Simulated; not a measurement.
# Ga2Pt2Mn2, PBE: a self-consistent calculation at fixed positions

Program: an electronic-structure code (development build), plane waves with its own PAW datasets. The cell is strained, with displaced atoms. It was generated, and needn't be a real material.

## Input

Lengths are in Å, energies in eV and positions fractional. Keys for the starting density, mixing and convergence are left out.

```yaml
crystal:
  lattice:
    - [4.368197, -0.014689, 0.034202]
    - [-2.19682, 3.814785, -0.024209]
    - [0.044065, -0.010574, 5.589859]
  atoms:
    - { symbol: Ga, position: [0.389149, 0.676257, 0.724802] }
    - { symbol: Ga, position: [0.684798, 0.305732, 0.263804] }
    - { symbol: Pt, position: [0.377506, 0.680905, 0.211911] }
    - { symbol: Pt, position: [0.666631, 0.351098, 0.766141] }
    - { symbol: Mn, position: [0.986665, 0.930419, 0.975734] }
    - { symbol: Mn, position: [0.963144, 0.963164, 0.512079] }
kpoints:
  mp_grid: { grid: [5, 5, 3], shift: [0.0, 0.0, 0.0] }
magnetization:
  spin_polarized: false
scf:
  occupations: { method: fermi_dirac }
  lower_state_search: "off"
hamiltonian:
  pseudopotentials: { kind: paw }
  xc: pbe
basis:
  ecutwfc: 420
```

## Result

- Free energy: -40409.2299 eV per cell, -6734.8717 eV per atom (its zero depends on the PAW datasets)
- Energy extrapolated to zero smearing: -40409.0263 eV per cell
- Valence electrons: 92
- k-points at the start of the run: 38
- Spin: not polarised

Electrons near each atom are the smooth valence density's integral over a sphere (radii in Å: Ga 1.40, Pt 1.40, Mn 1.40). The spheres may overlap, only waves up to 11 Å⁻¹ are summed, and the values aren't ionic charges.

| Atom | Electrons |
|---|---|
| Ga 1 | 12.44 |
| Ga 2 | 12.25 |
| Pt 3 | 17.03 |
| Pt 4 | 17.11 |
| Mn 5 | 14.42 |
| Mn 6 | 14.30 |

Long-wave Fourier components of the smooth valence density, as the integral over the cell of the density times exp(-iG·r), in electrons:

| h k l | d, Å | Re | Im |
|---|---|---|---|
| 0 0 1 | 5.589 | 2.28 | 3.30 |
| 0 1 0 | 3.807 | 0.91 | 8.64 |
| 1 -1 0 | 3.800 | 3.64 | -0.82 |
| 1 0 0 | 3.778 | -4.50 | 8.72 |
| 1 -1 1 | 3.165 | 4.84 | 3.06 |
| 0 1 -1 | 3.152 | -2.95 | 3.72 |
| 1 0 1 | 3.147 | -4.24 | -0.92 |
| 0 1 1 | 3.141 | -0.45 | 2.26 |
| 1 -1 -1 | 3.120 | -7.05 | -9.16 |
| 1 0 -1 | 3.113 | 2.39 | -3.58 |
| 0 0 2 | 2.795 | -16.6 | -2.37 |
| 1 -1 2 | 2.268 | 37.1 | -2.95 |
| 1 0 2 | 2.260 | 26.8 | 2.94 |
| 0 1 -2 | 2.257 | 21.3 | 3.55 |

This state isn't known to be the ground state. Spin polarisation was switched off, and a magnetic state may lie much lower.
